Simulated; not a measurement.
# Ba2Ge2, HSE06: a self-consistent calculation at fixed positions

Program: an electronic-structure code (development build), plane waves with its own PAW datasets. The cell matches entry 2311050 of the Crystallography Open Database, at 0.987 times its volume per atom.

## Input

Lengths are in Å, energies in eV and positions fractional. Keys for the starting density, mixing and convergence are left out.

```yaml
crystal:
  lattice:
    - [5.035261, 0.0, 0.0]
    - [2.517631, -5.945332, 0.0]
    - [0.0, 0.0, -4.28052]
  atoms:
    - { symbol: Ba, position: [0.14, 0.72, 0.75] }
    - { symbol: Ba, position: [0.86, 0.28, 0.25] }
    - { symbol: Ge, position: [0.436, 0.128, 0.75] }
    - { symbol: Ge, position: [0.564, 0.872, 0.25] }
kpoints:
  mp_grid: { grid: [3, 2, 3], shift: [0, 0, 0] }
magnetization:
  spin_polarized: false
scf:
  occupations: { method: fermi_dirac }
hamiltonian:
  pseudopotentials: { kind: paw }
  xc: hse06
basis:
  ecutwfc: 420
```

## Result

The hybrid ran on the mesh above. Its free energy and density were then corrected to a 4×3×4 mesh, by adding the change that a PBE run showed between the two meshes.

- Free energy: -20503.0159 eV per cell, -5125.7540 eV per atom (its zero depends on the PAW datasets)
- Valence electrons: 48
- k-points at the start of the run: 8
- Spin: not polarised

Electrons near each atom are the smooth valence density's integral over a sphere (radii in Å: Ba 1.40, Ge 1.40). The spheres may overlap, only waves up to 11 Å⁻¹ are summed, and the values aren't ionic charges.

| Atom | Electrons |
|---|---|
| Ba 1 | 7.37 |
| Ba 2 | 7.37 |
| Ge 3 | 12.93 |
| Ge 4 | 12.93 |

Long-wave Fourier components of the smooth valence density, as its integral over the cell times exp(-iG·r), in electrons:

| h k l | d, Å | Re | Im |
|---|---|---|---|
| 0 1 0 | 5.945 | 14.9 | 0.00 |
| 1 0 0 | 4.637 | -14.0 | 0.00 |
| 1 1 0 | 4.637 | -14.0 | 0.00 |
| 0 1 1 | 3.474 | 6.88 | 0.00 |
| 0 1 -1 | 3.474 | -6.88 | 0.00 |
| 1 0 1 | 3.145 | 13.6 | 0.00 |
| 1 0 -1 | 3.145 | -13.6 | 0.00 |
| 1 1 1 | 3.145 | -13.6 | 0.00 |
| 1 1 -1 | 3.145 | 13.6 | 0.00 |
| 1 -1 0 | 3.114 | -13.3 | 0.00 |
| 1 2 0 | 3.114 | -13.4 | 0.00 |
| 0 2 0 | 2.973 | -7.29 | 0.00 |
| 1 -1 1 | 2.518 | 18.2 | 0.00 |
| 1 -1 -1 | 2.518 | -18.2 | 0.00 |

This state isn't known to be the ground state.
